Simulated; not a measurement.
# Br8Sr4, a composed functional: a self-consistent calculation at fixed positions

Program: an electronic-structure code (development build), plane waves with its own PAW datasets. The cell matches entry 1010019 of the Crystallography Open Database, at 0.987 times its volume per atom.

## Input

Lengths are in Å, energies in eV and positions fractional. Keys for the starting density, mixing and convergence are left out.

```yaml
crystal:
  lattice:
    - [9.1605485, 0.0, 0.0]
    - [0.0, 11.37102868, 0.0]
    - [0.0, 0.0, 4.28156071]
  atoms:
    - { symbol: Br, position: [0.1194, 0.1028, 0.25] }
    - { symbol: Br, position: [0.8806, 0.8972, 0.75] }
    - { symbol: Br, position: [0.6194, 0.3972, 0.75] }
    - { symbol: Br, position: [0.3806, 0.6028, 0.25] }
    - { symbol: Br, position: [0.8417, 0.6139, 0.25] }
    - { symbol: Br, position: [0.1583, 0.3861, 0.75] }
    - { symbol: Br, position: [0.3417, 0.8861, 0.75] }
    - { symbol: Br, position: [0.6583, 0.1139, 0.25] }
    - { symbol: Sr, position: [0.1083, 0.8111, 0.25] }
    - { symbol: Sr, position: [0.8917, 0.1889, 0.75] }
    - { symbol: Sr, position: [0.6083, 0.6889, 0.75] }
    - { symbol: Sr, position: [0.3917, 0.3111, 0.25] }
kpoints:
  mp_grid: { grid: [2, 2, 4], shift: [0.5, 0.0, 0.5] }
magnetization:
  spin_polarized: false
scf:
  occupations: { method: fermi_dirac }
  lower_state_search: "off"
hamiltonian:
  pseudopotentials: { kind: paw }
  xc:
    exchange: { pbe: { weight: 1.0, kappa: 0.865, mu: 0.1812 } }
    correlation: pbe
basis:
  ecutwfc: 420
```

## Result

- Free energy: -36216.0653 eV per cell, -3018.0054 eV per atom (its zero depends on the PAW datasets)
- Energy extrapolated to zero smearing: -36216.0653 eV per cell
- Valence electrons: 96
- k-points at the start of the run: 4
- Spin: not polarised

Electrons near each atom are the smooth valence density's integral over a sphere (radii in Å: Br 1.40, Sr 1.40). The spheres may overlap, only waves up to 11 Å⁻¹ are summed, and the values aren't ionic charges.

| Atom | Electrons |
|---|---|
| Br 1 | 6.10 |
| Br 2 | 6.10 |
| Br 3 | 6.10 |
| Br 4 | 6.10 |
| Br 5 | 6.08 |
| Br 6 | 6.08 |
| Br 7 | 6.08 |
| Br 8 | 6.08 |
| Sr 9 | 7.94 |
| Sr 10 | 7.94 |
| Sr 11 | 7.94 |
| Sr 12 | 7.94 |

Long-wave Fourier components of the smooth valence density, as its integral over the cell times exp(-iG·r), in electrons:

| h k l | d, Å | Re | Im |
|---|---|---|---|
| 1 1 0 | 7.134 | 13.8 | 0.00 |
| 1 -1 0 | 7.134 | 13.8 | 0.00 |
| 0 2 0 | 5.686 | -12.1 | 0.00 |
| 1 2 0 | 4.831 | 15.8 | 0.00 |
| 1 -2 0 | 4.831 | -15.8 | 0.00 |
| 2 0 0 | 4.580 | -1.12 | 0.00 |
| 2 1 0 | 4.249 | 0.38 | 0.00 |
| 2 -1 0 | 4.249 | -0.38 | 0.00 |
| 1 0 1 | 3.879 | -12.1 | 0.00 |
| 1 0 -1 | 3.879 | 12.1 | 0.00 |
| 1 1 1 | 3.671 | 15.0 | 0.00 |
| 1 1 -1 | 3.671 | -15.0 | 0.00 |
| 1 -1 1 | 3.671 | -15.0 | 0.00 |
| 1 -1 -1 | 3.671 | 15.0 | 0.00 |

This state isn't known to be the ground state.
